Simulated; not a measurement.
# Ni2Cs2S4, PBE with spin-orbit coupling: a self-consistent calculation at fixed positions

Program: an electronic-structure code (development build), plane waves with its own PAW datasets. The cell is a known structure type with other elements put in, at an estimated volume. It was generated, and needn't be a real material.

## Input

Lengths are in Å, energies in eV and positions fractional. Keys for the starting density, mixing and convergence are left out.

```yaml
crystal:
  lattice:
    - [3.612964, 5.942324, 0.0]
    - [3.612964, -5.942324, 0.0]
    - [2.244503, 0.0, -5.28771]
  atoms:
    - { symbol: Ni, position: [0.9967, 0.0033, 0.75], spin: 2, spin_axis: [0.53965, 0.35443, -0.76365] }
    - { symbol: Ni, position: [0.0033, 0.9967, 0.25], spin: 2, spin_axis: [-0.128, 0.41753, 0.8996] }
    - { symbol: Cs, position: [0.3547, 0.6453, 0.75] }
    - { symbol: Cs, position: [0.6453, 0.3547, 0.25] }
    - { symbol: S, position: [0.28, 0.08, 0.908] }
    - { symbol: S, position: [0.92, 0.72, 0.592] }
    - { symbol: S, position: [0.72, 0.92, 0.092] }
    - { symbol: S, position: [0.08, 0.28, 0.408] }
kpoints:
  mp_grid: { grid: [3, 3, 4], shift: [0.5, 0.5, 0.0] }
magnetization:
  noncollinear: true
  spin_orbit: true
scf:
  occupations: { method: fermi_dirac, width: 0.0205 }
hamiltonian:
  pseudopotentials: { kind: paw_fr }
  xc: pbe
basis:
  ecutwfc: 420
```

## Result

- Free energy: -26643.4234 eV per cell, -3330.4279 eV per atom (its zero depends on the PAW datasets)
- Energy extrapolated to zero smearing: -26643.4230 eV per cell
- Valence electrons: 78
- k-points at the start of the run: 36
- Spin: spinor wavefunctions
- Total spin moment of the cell: about (0.0, 0.0, 0.0) μB

Electrons near each atom are the smooth valence density's integral over a sphere (radii in Å: Ni 1.38, Cs 1.40, S 1.32). The spheres may overlap, only waves up to 11 Å⁻¹ are summed, and the values aren't ionic charges. The spin moments are the program's own, under a smooth weight round each atom that overlaps its neighbours', so an atom can show some of a neighbour's spin and they needn't add up to the total.

| Atom | Electrons | Spin moment (x, y, z), μB |
|---|---|---|
| Ni 1 | 17.89 | 0.05, -0.66, -0.04 |
| Ni 2 | 17.89 | -0.05, 0.66, 0.04 |
| Cs 3 | 6.68 | 0.00, 0.00, 0.00 |
| Cs 4 | 6.68 | 0.00, 0.00, 0.00 |
| S 5 | 5.31 | 0.00, 0.01, 0.00 |
| S 6 | 5.31 | 0.00, 0.01, 0.00 |
| S 7 | 5.31 | 0.00, -0.01, 0.00 |
| S 8 | 5.31 | 0.00, -0.01, 0.00 |

Long-wave Fourier components of the smooth valence density, as its integral over the cell times exp(-iG·r), in electrons:

| h k l | d, Å | Re | Im |
|---|---|---|---|
| 1 -1 0 | 5.942 | 35.8 | 0.00 |
| 0 1 0 | 5.804 | 31.8 | 0.00 |
| 1 0 0 | 5.804 | 31.8 | 0.00 |
| 0 1 1 | 4.810 | -2.73 | 0.00 |
| 1 0 1 | 4.810 | 2.73 | 0.00 |
| 1 -1 1 | 3.950 | -2.31 | 0.00 |
| 1 -1 -1 | 3.950 | 2.31 | 0.00 |
| 1 -2 0 | 3.404 | 33.5 | 0.00 |
| 2 -1 0 | 3.404 | 33.5 | 0.00 |
| 0 1 -1 | 3.377 | 12.7 | 0.00 |
| 1 0 -1 | 3.377 | -12.7 | 0.00 |
| 1 1 0 | 3.326 | 27.7 | 0.00 |
| 1 -2 -1 | 3.164 | 4.80 | 0.00 |
| 2 -1 1 | 3.164 | -4.80 | 0.00 |

This state isn't known to be the ground state.
